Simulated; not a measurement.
# Dy2Ru2As2O2, a composed functional: a self-consistent calculation at fixed positions

Program: an electronic-structure code (development build), plane waves with its own PAW datasets. The cell is strained, with displaced atoms. It was generated, and needn't be a real material.

## Input

Lengths are in Å, energies in eV and positions fractional. Keys for the starting density, mixing and convergence are left out.

```yaml
crystal:
  lattice:
    - [4.072885, 0.083528, -0.085913]
    - [0.083528, 4.15033, -0.011721]
    - [-0.171788, -0.023436, 8.436595]
  atoms:
    - { symbol: Dy, position: [0.188592, 0.213461, 0.160837] }
    - { symbol: Dy, position: [0.807286, 0.768315, 0.863002] }
    - { symbol: Ru, position: [0.759638, 0.290327, 0.4986] }
    - { symbol: Ru, position: [0.237145, 0.709719, 0.495628] }
    - { symbol: As, position: [0.278539, 0.264603, 0.659197] }
    - { symbol: As, position: [0.760178, 0.681352, 0.312865] }
    - { symbol: O, position: [0.708022, 0.205906, 0.982623] }
    - { symbol: O, position: [0.251452, 0.763124, 0.007067] }
kpoints:
  mp_grid: { grid: [5, 4, 2], shift: [0.0, 0.0, 0.0] }
magnetization:
  spin_polarized: false
scf:
  occupations: { method: fermi_dirac }
  lower_state_search: "off"
hamiltonian:
  pseudopotentials: { kind: paw }
  xc: { exchange: pbe, correlation: pbe }
basis:
  ecutwfc: 420
```

## Result

- Free energy: -43814.3350 eV per cell, -5476.7919 eV per atom (its zero depends on the PAW datasets)
- Energy extrapolated to zero smearing: -43813.5392 eV per cell
- Valence electrons: 114
- k-points at the start of the run: 22
- Spin: not polarised

Electrons near each atom are the smooth valence density's integral over a sphere (radii in Å: Dy 1.40, Ru 1.40, As 1.40, O 0.95). The spheres may overlap, only waves up to 11 Å⁻¹ are summed, and the values aren't ionic charges.

| Atom | Electrons |
|---|---|
| Dy 1 | 17.82 |
| Dy 2 | 17.98 |
| Ru 3 | 15.34 |
| Ru 4 | 15.27 |
| As 5 | 14.41 |
| As 6 | 14.39 |
| O 7 | 5.61 |
| O 8 | 5.62 |

Long-wave Fourier components of the smooth valence density, as its integral over the cell times exp(-iG·r), in electrons:

| h k l | d, Å | Re | Im |
|---|---|---|---|
| 0 0 1 | 8.431 | -9.30 | -2.96 |
| 0 0 2 | 4.215 | 12.5 | 0.58 |
| 0 1 0 | 4.148 | -5.13 | -0.56 |
| 1 0 0 | 4.068 | 9.96 | 0.15 |
| 0 1 -1 | 3.728 | 15.6 | 2.00 |
| 1 0 -1 | 3.724 | 6.70 | 6.46 |
| 0 1 1 | 3.715 | 10.0 | 6.43 |
| 1 0 1 | 3.606 | 1.35 | -0.17 |
| 1 0 -2 | 2.990 | 36.9 | -1.82 |
| 1 1 0 | 2.965 | -13.9 | -0.33 |
| 0 1 -2 | 2.963 | 36.3 | 4.66 |
| 0 1 2 | 2.950 | -38.9 | -1.76 |
| 1 0 2 | 2.869 | -40.3 | 2.09 |
| 1 -1 0 | 2.847 | 15.2 | -6.98 |

This state isn't known to be the ground state.
